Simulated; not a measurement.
# RhY2In8, r2SCAN +U: a self-consistent calculation at fixed positions

Program: an electronic-structure code (development build), plane waves with its own PAW datasets. The cell is a known structure type with other elements put in, at an estimated volume. It was generated, and needn't be a real material.

## Input

Lengths are in Å, energies in eV and positions fractional. Keys for the starting density, mixing and convergence are left out.

```yaml
crystal:
  lattice:
    - [4.649993, 0.0, 0.0]
    - [0.0, 4.649993, 0.0]
    - [0.0, 0.0, 12.217861]
  atoms:
    - { symbol: Rh, position: [0.0, 0.0, 0.0] }
    - { symbol: "Y", position: [0.0, 0.0, 0.30627] }
    - { symbol: "Y", position: [0.0, 0.0, 0.69373] }
    - { symbol: In, position: [0.5, 0.0, 0.5] }
    - { symbol: In, position: [0.0, 0.5, 0.5] }
    - { symbol: In, position: [0.5, 0.0, 0.11788] }
    - { symbol: In, position: [0.0, 0.5, 0.11788] }
    - { symbol: In, position: [0.5, 0.0, 0.88212] }
    - { symbol: In, position: [0.0, 0.5, 0.88212] }
    - { symbol: In, position: [0.5, 0.5, 0.30368] }
    - { symbol: In, position: [0.5, 0.5, 0.69632] }
kpoints:
  mp_grid: { grid: [4, 4, 2], shift: [0.5, 0.5, 0.0] }
magnetization:
  spin_polarized: false
scf:
  occupations: { method: gaussian, width: 0.1636 }
  lower_state_search: "off"
hamiltonian:
  pseudopotentials: { kind: paw }
  xc: r2scan
  hubbard:
    projectors: all-electron-ortho-atomic
    sites: [{ species: In, l: d, u_eff: 7.87 }]
basis:
  ecutwfc: 500
```

## Result

- Free energy: -59034.6723 eV per cell, -5366.7884 eV per atom (its zero depends on the PAW datasets)
- Energy extrapolated to zero smearing: -59034.6431 eV per cell
- Valence electrons: 143
- k-points at the start of the run: 6
- Spin: not polarised

Electrons near each atom are the smooth valence density's integral over a sphere (radii in Å: Rh 1.40, Y 1.40, In 1.40). The spheres may overlap, only waves up to 11 Å⁻¹ are summed, and the values aren't ionic charges.

| Atom | Electrons |
|---|---|
| Rh 1 | 16.39 |
| Y 2 | 8.83 |
| Y 3 | 8.83 |
| In 4 | 11.44 |
| In 5 | 11.44 |
| In 6 | 11.53 |
| In 7 | 11.53 |
| In 8 | 11.53 |
| In 9 | 11.53 |
| In 10 | 11.46 |
| In 11 | 11.46 |

Eigenvalues of the Hubbard occupation matrices (for one spin):

- In 4 4d: 1.00 1.00 1.00 1.00 1.00
- In 5 4d: 1.00 1.00 1.00 1.00 1.00
- In 6 4d: 1.00 1.00 1.00 1.00 1.00
- In 7 4d: 1.00 1.00 1.00 1.00 1.00
- In 8 4d: 1.00 1.00 1.00 1.00 1.00
- In 9 4d: 1.00 1.00 1.00 1.00 1.00
- In 10 4d: 1.00 1.00 1.00 1.00 1.00
- In 11 4d: 1.00 1.00 1.00 1.00 1.00

Long-wave Fourier components of the smooth valence density, as its integral over the cell times exp(-iG·r), in electrons:

| h k l | d, Å | Re | Im |
|---|---|---|---|
| 0 0 1 | 12.218 | 12.9 | 0.00 |
| 0 0 2 | 6.109 | 10.6 | 0.00 |
| 0 1 0 | 4.650 | 9.23 | 0.00 |
| 1 0 0 | 4.650 | 9.23 | 0.00 |
| 0 1 1 | 4.346 | 15.0 | 0.00 |
| 0 1 -1 | 4.346 | 15.0 | 0.00 |
| 1 0 1 | 4.346 | 15.0 | 0.00 |
| 1 0 -1 | 4.346 | 15.0 | 0.00 |
| 0 0 3 | 4.073 | -0.28 | 0.00 |
| 0 1 2 | 3.700 | 16.7 | 0.00 |
| 0 1 -2 | 3.700 | 16.7 | 0.00 |
| 1 0 2 | 3.700 | 16.7 | 0.00 |
| 1 0 -2 | 3.700 | 16.7 | 0.00 |
| 1 1 0 | 3.288 | -9.79 | 0.00 |

This state isn't known to be the ground state.
